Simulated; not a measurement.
# RbCoO3, HSE06: a self-consistent calculation at fixed positions

Program: an electronic-structure code (development build), plane waves with its own PAW datasets. The cell is a known structure type with other elements put in, at an estimated volume. It was generated, and needn't be a real material.

## Input

Lengths are in Å, energies in eV and positions fractional. Keys for the starting density, mixing and convergence are left out.

```yaml
crystal:
  lattice:
    - [3.97962953, 0.0, 0.0]
    - [0.0, 3.97962953, 0.0]
    - [0.0, 0.0, 4.28386373]
  atoms:
    - { symbol: Rb, position: [0.0, 0.0, 0.0] }
    - { symbol: Co, position: [0.5, 0.5, 0.5251], spin: 3.0 }
    - { symbol: O, position: [0.5, 0.5, 0.9509] }
    - { symbol: O, position: [0.5, 0.0, 0.4742] }
    - { symbol: O, position: [0.0, 0.5, 0.4742] }
kpoints:
  mp_grid: { grid: [5, 5, 4], shift: [0, 0, 0] }
magnetization:
  spin_polarized: true
scf:
  occupations: { method: fermi_dirac, width: 0.0718 }
hamiltonian:
  pseudopotentials: { kind: paw }
  xc: hse06
basis:
  ecutwfc: 420
```

## Result

- Free energy: -10091.3284 eV per cell, -2018.2657 eV per atom (its zero depends on the PAW datasets)
- Energy extrapolated to zero smearing: -10091.3281 eV per cell
- Valence electrons: 44
- k-points at the start of the run: 18
- Spin: collinear
- Total spin moment of the cell: about 6.0 μB

Electrons near each atom are the smooth valence density's integral over a sphere (radii in Å: Rb 1.40, Co 1.39, O 0.95). The spheres may overlap, only waves up to 11 Å⁻¹ are summed, and the values aren't ionic charges. The spin moments are the program's own, from other spheres that don't overlap.

| Atom | Electrons | Spin moment, μB |
|---|---|---|
| Rb 1 | 7.51 | 0.02 |
| Co 2 | 16.95 | 2.93 |
| O 3 | 5.53 | 0.80 |
| O 4 | 5.51 | 0.86 |
| O 5 | 5.51 | 0.86 |

Long-wave Fourier components of the smooth valence density, as its integral over the cell times exp(-iG·r), in electrons:

| h k l | d, Å | Re | Im |
|---|---|---|---|
| 0 0 1 | 4.284 | -13.3 | 2.17 |
| 0 1 0 | 3.980 | -13.4 | 0.00 |
| 1 0 0 | 3.980 | -13.4 | 0.00 |
| 0 1 1 | 2.916 | 11.9 | -3.27 |
| 0 1 -1 | 2.916 | 11.9 | 3.27 |
| 1 0 1 | 2.916 | 11.9 | -3.27 |
| 1 0 -1 | 2.916 | 11.9 | 3.27 |
| 1 1 0 | 2.814 | 11.5 | 0.00 |
| 1 -1 0 | 2.814 | 11.4 | 0.00 |
| 1 1 1 | 2.352 | 2.92 | 4.02 |
| 1 1 -1 | 2.352 | 2.92 | -4.02 |
| 1 -1 1 | 2.352 | 2.69 | 3.99 |
| 1 -1 -1 | 2.352 | 2.69 | -3.99 |
| 0 0 2 | 2.142 | 20.3 | 0.71 |

This state isn't known to be the ground state. A hybrid can settle in a wrong state on a partly filled d or f shell, so these values are doubtful.
